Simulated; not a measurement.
# Mn2O4H4, PBE: a self-consistent calculation at fixed positions

Program: an electronic-structure code (development build), plane waves with its own PAW datasets. The cell is a known structure type with other elements put in, at an estimated volume. It was generated, and needn't be a real material.

## Input

Lengths are in Å, energies in eV and positions fractional. Keys for the starting density, mixing and convergence are left out.

```yaml
crystal:
  lattice:
    - [1.55536241, 2.6939686, 0.0]
    - [-1.55536241, 2.6939686, 4.72241241]
    - [3.11072481, 0.0, 4.72241241]
  atoms:
    - { symbol: Mn, position: [0.0, 0.0, 0.0], spin: 4.5 }
    - { symbol: Mn, position: [0.5, 0.5, 0.5], spin: -4.5 }
    - { symbol: O, position: [0.10935, 0.55735, 0.22395] }
    - { symbol: O, position: [0.60935, 0.05735, 0.72395] }
    - { symbol: O, position: [0.39065, 0.94265, 0.27605] }
    - { symbol: O, position: [0.89065, 0.44265, 0.77605] }
    - { symbol: H, position: [0.20805, 0.43035, 0.15355] }
    - { symbol: H, position: [0.70805, 0.93035, 0.65355] }
    - { symbol: H, position: [0.29195, 0.06965, 0.34645] }
    - { symbol: H, position: [0.79195, 0.56965, 0.84645] }
kpoints:
  mp_grid: { grid: [6, 4, 4], shift: [0.0, 0.0, 0.0] }
magnetization:
  spin_polarized: true
scf:
  occupations: { method: fermi_dirac }
hamiltonian:
  pseudopotentials: { kind: paw }
  xc: pbe
basis:
  ecutwfc: 420
```

## Result

- Free energy: -10130.9000 eV per cell, -1013.0900 eV per atom (its zero depends on the PAW datasets)
- Energy extrapolated to zero smearing: -10130.8973 eV per cell
- Valence electrons: 58
- k-points at the start of the run: 52
- Spin: collinear
- Total spin moment of the cell: about 0.0 μB

Electrons near each atom are the smooth valence density's integral over a sphere (radii in Å: Mn 1.40, O 0.95, H 0.66). The spheres may overlap, only waves up to 11 Å⁻¹ are summed, and the values aren't ionic charges. The spin moments are the program's own, from other spheres that don't overlap.

| Atom | Electrons | Spin moment, μB |
|---|---|---|
| Mn 1 | 14.67 | 3.98 |
| Mn 2 | 14.67 | -3.98 |
| O 3 | 5.94 | -0.02 |
| O 4 | 5.94 | 0.02 |
| O 5 | 5.94 | 0.02 |
| O 6 | 5.94 | -0.02 |
| H 7 | 1.12 | 0.00 |
| H 8 | 1.12 | 0.00 |
| H 9 | 1.12 | 0.00 |
| H 10 | 1.12 | 0.00 |

Long-wave Fourier components of the smooth valence density, as its integral over the cell times exp(-iG·r), in electrons:

| h k l | d, Å | Re | Im |
|---|---|---|---|
| 0 1 1 | 4.722 | 26.9 | 0.00 |
| 1 1 0 | 2.694 | 9.86 | 0.00 |
| 1 0 1 | 2.694 | 9.86 | 0.00 |
| 0 1 -1 | 2.694 | 10.7 | 0.00 |
| 0 2 2 | 2.361 | 4.36 | 0.00 |
| 1 2 1 | 2.340 | 3.80 | 0.00 |
| 1 -1 0 | 2.340 | 3.80 | 0.00 |
| 1 0 -1 | 2.340 | 30.2 | 0.00 |
| 1 1 2 | 2.340 | 30.2 | 0.00 |
| 0 2 0 | 2.340 | 29.8 | 0.00 |
| 0 0 2 | 2.340 | 3.07 | 0.00 |
| 1 3 2 | 1.776 | 15.3 | 0.00 |
| 1 -2 -1 | 1.776 | 15.3 | 0.00 |
| 1 -1 -2 | 1.776 | 20.4 | 0.00 |

This state isn't known to be the ground state.
